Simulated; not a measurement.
# O, PBE: a self-consistent calculation at fixed positions

Program: an electronic-structure code (development build), plane waves with its own PAW datasets. The system is an isolated atom, molecule or cluster in a periodic box.

## Input

Lengths are in Å, energies in eV and positions fractional. Keys for the starting density, mixing and convergence are left out.

```yaml
crystal:
  lattice:
    - [9.141994, 0.0, 0.0]
    - [0.0, 5.817339, 0.0]
    - [0.0, 0.0, 6.613541]
  atoms:
    - { symbol: O, position: [0.957034, 0.036521, 0.398509] }
kpoints:
  mp_grid: { grid: [1, 1, 1], shift: [0.0, 0.0, 0.0] }
magnetization:
  spin_polarized: false
scf:
  occupations: { method: fermi_dirac }
  lower_state_search: "off"
hamiltonian:
  pseudopotentials: { kind: paw }
  xc: pbe
basis:
  ecutwfc: 420
```

## Result

- Free energy: -560.3322 eV per cell, -560.3322 eV per atom (its zero depends on the PAW datasets)
- Energy extrapolated to zero smearing: -560.1413 eV per cell
- Valence electrons: 6
- k-points at the start of the run: 1
- Spin: not polarised

Electrons near each atom are the smooth valence density's integral over a sphere (radii in Å: O 0.95). The spheres may overlap, only waves up to 11 Å⁻¹ are summed, and the values aren't ionic charges.

| Atom | Electrons |
|---|---|
| O 1 | 5.00 |

Long-wave Fourier components of the smooth valence density, as its integral over the cell times exp(-iG·r), in electrons:

| h k l | d, Å | Re | Im |
|---|---|---|---|
| 1 0 0 | 9.142 | 5.54 | 1.53 |
| 0 0 1 | 6.614 | -4.45 | -3.30 |
| 0 1 0 | 5.817 | 5.27 | -1.23 |
| 1 0 1 | 5.358 | -3.27 | -4.19 |
| 1 0 -1 | 5.358 | -4.96 | 1.91 |
| 1 1 0 | 4.908 | 5.19 | 0.21 |
| 1 -1 0 | 4.908 | 4.56 | 2.49 |
| 2 0 0 | 4.571 | 4.37 | 2.62 |
| 0 1 1 | 4.368 | -4.60 | -1.99 |
| 0 1 -1 | 4.368 | -3.24 | 3.82 |
| 1 1 1 | 3.941 | -3.76 | -3.03 |
| 1 1 -1 | 3.941 | -3.99 | 2.71 |
| 1 -1 1 | 3.941 | -2.03 | -4.38 |
| 1 -1 -1 | 3.941 | -4.78 | 0.67 |

This state isn't known to be the ground state.
